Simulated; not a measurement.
# SeO6C3H3, a composed functional: a self-consistent calculation at fixed positions

Program: an electronic-structure code (development build), plane waves with its own PAW datasets. The cell is a known structure type with other elements put in, at an estimated volume. It was generated, and needn't be a real material.

## Input

Lengths are in Å, energies in eV and positions fractional. Keys for the starting density, mixing and convergence are left out.

```yaml
crystal:
  lattice:
    - [5.140209, 2.967698, 1.304189]
    - [-5.140209, 2.967698, 1.304189]
    - [0.0, -5.935406, 1.304189]
  atoms:
    - { symbol: Se, position: [0.06803, 0.06803, 0.06803] }
    - { symbol: O, position: [0.1817, 0.1818, 0.785] }
    - { symbol: O, position: [0.785, 0.1817, 0.1818] }
    - { symbol: O, position: [0.1818, 0.785, 0.1817] }
    - { symbol: O, position: [0.4791, 0.4792, 0.7302] }
    - { symbol: O, position: [0.7302, 0.4791, 0.4792] }
    - { symbol: O, position: [0.4792, 0.7302, 0.4791] }
    - { symbol: C, position: [0.4575, 0.4574, 0.9191] }
    - { symbol: C, position: [0.9191, 0.4575, 0.4574] }
    - { symbol: C, position: [0.4574, 0.9191, 0.4575] }
    - { symbol: H, position: [0.693896, 0.693796, 0.213875] }
    - { symbol: H, position: [0.213875, 0.693896, 0.693796] }
    - { symbol: H, position: [0.693796, 0.213875, 0.693896] }
kpoints:
  mp_grid: { grid: [5, 5, 5], shift: [0.5, 0.5, 0.5] }
magnetization:
  spin_polarized: false
scf:
  occupations: { method: fermi_dirac, width: 0.0225 }
  lower_state_search: "off"
hamiltonian:
  pseudopotentials: { kind: paw }
  xc: { exchange: { rpbe: 0.74, pbe: 0.26 }, correlation: pbe }
basis:
  ecutwfc: 420
```

## Result

- Free energy: -9680.8330 eV per cell, -744.6795 eV per atom (its zero depends on the PAW datasets)
- Energy extrapolated to zero smearing: -9680.8295 eV per cell
- Valence electrons: 67
- k-points at the start of the run: 23
- Spin: not polarised

Electrons near each atom are the smooth valence density's integral over a sphere (radii in Å: Se 1.40, O 0.95, C 1.06, H 0.66). The spheres may overlap, only waves up to 11 Å⁻¹ are summed, and the values aren't ionic charges.

| Atom | Electrons |
|---|---|
| Se 1 | 14.34 |
| O 2 | 5.97 |
| O 3 | 5.97 |
| O 4 | 5.97 |
| O 5 | 5.90 |
| O 6 | 5.90 |
| O 7 | 5.90 |
| C 8 | 5.75 |
| C 9 | 5.75 |
| C 10 | 5.75 |
| H 11 | 0.92 |
| H 12 | 0.92 |
| H 13 | 0.92 |

Long-wave Fourier components of the smooth valence density, as its integral over the cell times exp(-iG·r), in electrons:

| h k l | d, Å | Re | Im |
|---|---|---|---|
| 0 1 -1 | 5.140 | 11.9 | 0.00 |
| 1 0 -1 | 5.140 | 11.9 | 0.00 |
| 1 -1 0 | 5.140 | 11.9 | 0.00 |
| 0 1 0 | 3.582 | 2.63 | -4.82 |
| 1 0 0 | 3.582 | 2.63 | -4.82 |
| 0 0 1 | 3.582 | 2.63 | -4.82 |
| 1 1 -2 | 2.968 | -2.72 | -0.82 |
| 1 -2 1 | 2.968 | -2.72 | -0.82 |
| 2 -1 -1 | 2.968 | -2.72 | 0.82 |
| 1 1 -1 | 2.939 | 13.5 | 10.6 |
| 1 -1 1 | 2.939 | 13.5 | 10.6 |
| 1 -1 -1 | 2.939 | 13.5 | -10.6 |
| 0 2 -2 | 2.570 | 18.4 | 0.01 |
| 2 0 -2 | 2.570 | 18.4 | -0.01 |

This state isn't known to be the ground state.
